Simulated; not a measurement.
# Ti2O6La2, PBE: a self-consistent calculation at fixed positions

Program: an electronic-structure code (development build), plane waves with its own PAW datasets. The cell is a known structure type with other elements put in, at an estimated volume. It was generated, and needn't be a real material.

## Input

Lengths are in Å, energies in eV and positions fractional. Keys for the starting density, mixing and convergence are left out.

```yaml
crystal:
  lattice:
    - [4.07885454, 0.0, 0.0]
    - [0.0, 4.07885454, 0.0]
    - [0.0, 0.0, 8.15770909]
  atoms:
    - { symbol: Ti, position: [0.0, 0.0, 0.0], spin: 1.0 }
    - { symbol: Ti, position: [0.0, 0.0, 0.5], spin: 1.0 }
    - { symbol: O, position: [0.5, 0.0, 0.0] }
    - { symbol: O, position: [0.5, 0.0, 0.5] }
    - { symbol: O, position: [0.0, 0.5, 0.0] }
    - { symbol: O, position: [0.0, 0.5, 0.5] }
    - { symbol: O, position: [0.0, 0.0, 0.25] }
    - { symbol: O, position: [0.0, 0.0, 0.75] }
    - { symbol: La, position: [0.5, 0.5, 0.25] }
    - { symbol: La, position: [0.5, 0.5, 0.75] }
kpoints:
  mp_grid: { grid: [5, 5, 3], shift: [0.0, 0.0, 0.0] }
magnetization:
  spin_polarized: true
scf:
  occupations: { method: fermi_dirac, width: 0.0137 }
hamiltonian:
  pseudopotentials: { kind: paw }
  xc: pbe
basis:
  ecutwfc: 420
```

## Result

- Free energy: -20920.4044 eV per cell, -2092.0404 eV per atom (its zero depends on the PAW datasets)
- Energy extrapolated to zero smearing: -20920.4034 eV per cell
- Valence electrons: 82
- k-points at the start of the run: 12
- Spin: collinear
- Total spin moment of the cell: about 1.5 μB

Electrons near each atom are the smooth valence density's integral over a sphere (radii in Å: Ti 1.40, O 0.95, La 1.40). The spheres may overlap, only waves up to 11 Å⁻¹ are summed, and the values aren't ionic charges. The spin moments are the program's own, from other spheres that don't overlap.

| Atom | Electrons | Spin moment, μB |
|---|---|---|
| Ti 1 | 11.56 | 0.41 |
| Ti 2 | 11.56 | 0.41 |
| O 3 | 5.66 | -0.01 |
| O 4 | 5.66 | -0.01 |
| O 5 | 5.66 | -0.01 |
| O 6 | 5.66 | -0.01 |
| O 7 | 5.66 | -0.01 |
| O 8 | 5.66 | -0.01 |
| La 9 | 8.05 | 0.12 |
| La 10 | 8.05 | 0.12 |

Long-wave Fourier components of the smooth valence density, as the integral over the cell of the density times exp(-iG·r), in electrons:

| h k l | d, Å | Re | Im |
|---|---|---|---|
| 0 0 2 | 4.079 | 16.1 | 0.00 |
| 0 1 0 | 4.079 | 16.1 | 0.00 |
| 1 0 0 | 4.079 | 16.1 | 0.00 |
| 0 1 2 | 2.884 | 12.7 | 0.00 |
| 0 1 -2 | 2.884 | 12.7 | 0.00 |
| 1 0 2 | 2.884 | 12.7 | 0.00 |
| 1 0 -2 | 2.884 | 12.7 | 0.00 |
| 1 1 0 | 2.884 | 12.7 | 0.00 |
| 1 -1 0 | 2.884 | 12.7 | 0.00 |
| 1 1 2 | 2.355 | -15.4 | 0.00 |
| 1 1 -2 | 2.355 | -15.4 | 0.00 |
| 1 -1 2 | 2.355 | -15.4 | 0.00 |
| 1 -1 -2 | 2.355 | -15.4 | 0.00 |
| 0 0 4 | 2.039 | 31.5 | 0.00 |

This state isn't known to be the ground state.
